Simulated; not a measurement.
# Mg4O4Ir2V2, r2SCAN +U: a self-consistent calculation at fixed positions

Program: an electronic-structure code (development build), plane waves with its own PAW datasets. The cell is a stack of two films. It was generated, and needn't be a real material.

## Input

Lengths are in Å, energies in eV and positions fractional. Keys for the starting density, mixing and convergence are left out.

```yaml
crystal:
  lattice:
    - [3.360517, -0.013503, 0.008395]
    - [0.014045, -3.475489, -0.033398]
    - [0.031564, 0.120721, 12.824586]
  atoms:
    - { symbol: Mg, position: [0.786738, 0.74099, 0.065618] }
    - { symbol: Mg, position: [0.292221, 0.267039, 0.193572] }
    - { symbol: Mg, position: [0.786543, 0.743548, 0.326213] }
    - { symbol: Mg, position: [0.300053, 0.250881, 0.45997] }
    - { symbol: O, position: [0.294849, 0.236504, 0.066011] }
    - { symbol: O, position: [0.797634, 0.751578, 0.198836] }
    - { symbol: O, position: [0.279253, 0.250557, 0.326314] }
    - { symbol: O, position: [0.778837, 0.743564, 0.45989] }
    - { symbol: Ir, position: [0.462586, 0.923751, 0.859756] }
    - { symbol: Ir, position: [0.494443, 0.424111, 0.656946] }
    - { symbol: V, position: [0.97045, 0.913529, 0.657904] }
    - { symbol: V, position: [0.972091, 0.405891, 0.855117] }
kpoints:
  mp_grid: { grid: [5, 5, 2], shift: [0.5, 0.0, 0.5] }
magnetization:
  spin_polarized: false
scf:
  occupations: { method: fermi_dirac }
  lower_state_search: "off"
hamiltonian:
  pseudopotentials: { kind: paw }
  xc: r2scan
  hubbard:
    projectors: all-electron-ortho-atomic
    sites: [{ species: V, l: d, u_eff: 3.06 }]
basis:
  ecutwfc: 500
```

## Result

- Free energy: -39707.6858 eV per cell, -3308.9738 eV per atom (its zero depends on the PAW datasets)
- Energy extrapolated to zero smearing: -39707.6091 eV per cell
- Valence electrons: 124
- k-points at the start of the run: 25
- Spin: not polarised

Electrons near each atom are the smooth valence density's integral over a sphere (radii in Å: Mg 1.40, O 0.95, Ir 1.40, V 1.40). The spheres may overlap, only waves up to 11 Å⁻¹ are summed, and the values aren't ionic charges.

| Atom | Electrons |
|---|---|
| Mg 1 | 9.79 |
| Mg 2 | 11.06 |
| Mg 3 | 11.03 |
| Mg 4 | 9.83 |
| O 5 | 5.75 |
| O 6 | 5.95 |
| O 7 | 5.91 |
| O 8 | 5.71 |
| Ir 9 | 16.21 |
| Ir 10 | 16.29 |
| V 11 | 12.47 |
| V 12 | 12.50 |

Eigenvalues of the Hubbard occupation matrices (for one spin):

- V 11 3d: 0.21 0.23 0.26 0.51 0.68
- V 12 3d: 0.17 0.20 0.22 0.63 0.67

Long-wave Fourier components of the smooth valence density, as its integral over the cell times exp(-iG·r), in electrons:

| h k l | d, Å | Re | Im |
|---|---|---|---|
| 0 0 1 | 12.823 | -0.57 | 8.10 |
| 0 0 2 | 6.411 | -13.3 | 0.58 |
| 0 0 3 | 4.274 | -1.54 | 1.08 |
| 0 1 0 | 3.475 | -1.15 | -0.36 |
| 0 1 -1 | 3.370 | 2.39 | 2.28 |
| 1 0 0 | 3.360 | -5.12 | 0.45 |
| 0 1 1 | 3.338 | 3.82 | 4.17 |
| 1 0 1 | 3.255 | 0.99 | -2.01 |
| 1 0 -1 | 3.247 | 1.00 | 4.21 |
| 0 0 4 | 3.206 | -27.0 | 4.49 |
| 0 1 -2 | 3.080 | 2.51 | -4.00 |
| 0 1 2 | 3.031 | -0.21 | 4.07 |
| 1 0 2 | 2.983 | 0.32 | -0.07 |
| 1 0 -2 | 2.970 | -1.76 | -0.62 |

This state isn't known to be the ground state.
